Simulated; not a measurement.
# Rh3Zr, r2SCAN: a self-consistent calculation at fixed positions

Program: an electronic-structure code (development build), plane waves with its own PAW datasets. The cell is a known structure type with other elements put in, at an estimated volume. It was generated, and needn't be a real material.

## Input

Lengths are in Å, energies in eV and positions fractional. Keys for the starting density, mixing and convergence are left out.

```yaml
crystal:
  lattice:
    - [3.891356, 0.0, 0.0]
    - [0.0, 3.891356, 0.0]
    - [0.0, 0.0, 3.891356]
  atoms:
    - { symbol: Rh, position: [0.0, 0.5, 0.5] }
    - { symbol: Rh, position: [0.5, 0.0, 0.5] }
    - { symbol: Rh, position: [0.5, 0.5, 0.0] }
    - { symbol: Zr, position: [0.0, 0.0, 0.0] }
kpoints:
  mp_grid: { grid: [5, 5, 5], shift: [0.0, 0.0, 0.0] }
magnetization:
  spin_polarized: false
scf:
  occupations: { method: fermi_dirac }
  lower_state_search: "off"
hamiltonian:
  pseudopotentials: { kind: paw }
  xc: r2scan
basis:
  ecutwfc: 500
```

## Result

- Free energy: -23443.8262 eV per cell, -5860.9565 eV per atom (its zero depends on the PAW datasets)
- Energy extrapolated to zero smearing: -23443.7699 eV per cell
- Valence electrons: 63
- k-points at the start of the run: 10
- Spin: not polarised

Electrons near each atom are the smooth valence density's integral over a sphere (radii in Å: Rh 1.40, Zr 1.40). The spheres may overlap, only waves up to 11 Å⁻¹ are summed, and the values aren't ionic charges.

| Atom | Electrons |
|---|---|
| Rh 1 | 16.51 |
| Rh 2 | 16.51 |
| Rh 3 | 16.51 |
| Zr 4 | 10.30 |

Long-wave Fourier components of the smooth valence density, as its integral over the cell times exp(-iG·r), in electrons:

| h k l | d, Å | Re | Im |
|---|---|---|---|
| 0 0 1 | 3.891 | -5.17 | 0.00 |
| 0 1 0 | 3.891 | -5.17 | 0.00 |
| 1 0 0 | 3.891 | -5.17 | 0.00 |
| 0 1 1 | 2.752 | -4.62 | 0.00 |
| 0 1 -1 | 2.752 | -4.62 | 0.00 |
| 1 0 1 | 2.752 | -4.62 | 0.00 |
| 1 0 -1 | 2.752 | -4.62 | 0.00 |
| 1 1 0 | 2.752 | -4.62 | 0.00 |
| 1 -1 0 | 2.752 | -4.62 | 0.00 |
| 1 1 1 | 2.247 | 27.4 | 0.00 |
| 1 1 -1 | 2.247 | 27.4 | 0.00 |
| 1 -1 1 | 2.247 | 27.4 | 0.00 |
| 1 -1 -1 | 2.247 | 27.4 | 0.00 |
| 0 0 2 | 1.946 | 22.0 | 0.00 |

This state isn't known to be the ground state.
